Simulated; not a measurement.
# CBH4, PBE: a self-consistent calculation at fixed positions

Program: an electronic-structure code (development build), plane waves with its own PAW datasets. The system is an isolated atom, molecule or cluster in a periodic box.

## Input

Lengths are in Å, energies in eV and positions fractional. Keys for the starting density, mixing and convergence are left out.

```yaml
crystal:
  lattice:
    - [10.89322, 0.0, 0.0]
    - [0.0, 10.447222, 0.0]
    - [0.0, 0.0, 9.656671]
  atoms:
    - { symbol: C, position: [0.581821598, 0.475947228, 0.495117407], spin: 1.0 }
    - { symbol: B, position: [0.455136017, 0.546391599, 0.482713121] }
    - { symbol: H, position: [0.625620859, 0.490929896, 0.596675331] }
    - { symbol: H, position: [0.567269358, 0.379084892, 0.480424813] }
    - { symbol: H, position: [0.420123239, 0.620915108, 0.403324669] }
    - { symbol: H, position: [0.374379141, 0.523948424, 0.57688717] }
kpoints:
  mp_grid: { grid: [1, 1, 1], shift: [0.0, 0.0, 0.0] }
magnetization:
  spin_polarized: true
scf:
  occupations: { method: fermi_dirac }
hamiltonian:
  pseudopotentials: { kind: paw }
  xc: pbe
basis:
  ecutwfc: 420
```

## Result

- Free energy: -467.7957 eV per cell, -77.9660 eV per atom (its zero depends on the PAW datasets)
- Energy extrapolated to zero smearing: -467.7957 eV per cell
- Valence electrons: 11
- k-points at the start of the run: 1
- Spin: collinear
- Total spin moment of the cell: about 1.0 μB

Electrons near each atom are the smooth valence density's integral over a sphere (radii in Å: C 1.06, B 1.15, H 0.66). The spheres may overlap, only waves up to 11 Å⁻¹ are summed, and the values aren't ionic charges. The spin moments are the program's own, from other spheres that don't overlap.

| Atom | Electrons | Spin moment, μB |
|---|---|---|
| C 1 | 4.23 | 0.15 |
| B 2 | 3.22 | 0.00 |
| H 3 | 0.84 | 0.00 |
| H 4 | 0.93 | 0.00 |
| H 5 | 0.82 | 0.01 |
| H 6 | 0.72 | 0.04 |

Long-wave Fourier components of the smooth valence density, as its integral over the cell times exp(-iG·r), in electrons:

| h k l | d, Å | Re | Im |
|---|---|---|---|
| 1 0 0 | 10.893 | -9.09 | 1.04 |
| 0 1 0 | 10.447 | -9.80 | 0.36 |
| 0 0 1 | 9.657 | -9.91 | -0.13 |
| 1 1 0 | 7.540 | 9.29 | -1.36 |
| 1 -1 0 | 7.540 | 6.87 | -0.74 |
| 1 0 1 | 7.226 | 8.00 | -0.77 |
| 1 0 -1 | 7.226 | 8.44 | -1.32 |
| 0 1 1 | 7.091 | 9.22 | -0.28 |
| 0 1 -1 | 7.091 | 8.47 | -0.12 |
| 1 1 1 | 5.943 | -8.57 | 0.94 |
| 1 1 -1 | 5.943 | -8.22 | 1.47 |
| 1 -1 1 | 5.943 | -5.77 | 0.94 |
| 1 -1 -1 | 5.943 | -6.74 | 0.78 |
| 2 0 0 | 5.447 | 4.68 | -1.56 |

This state isn't known to be the ground state.
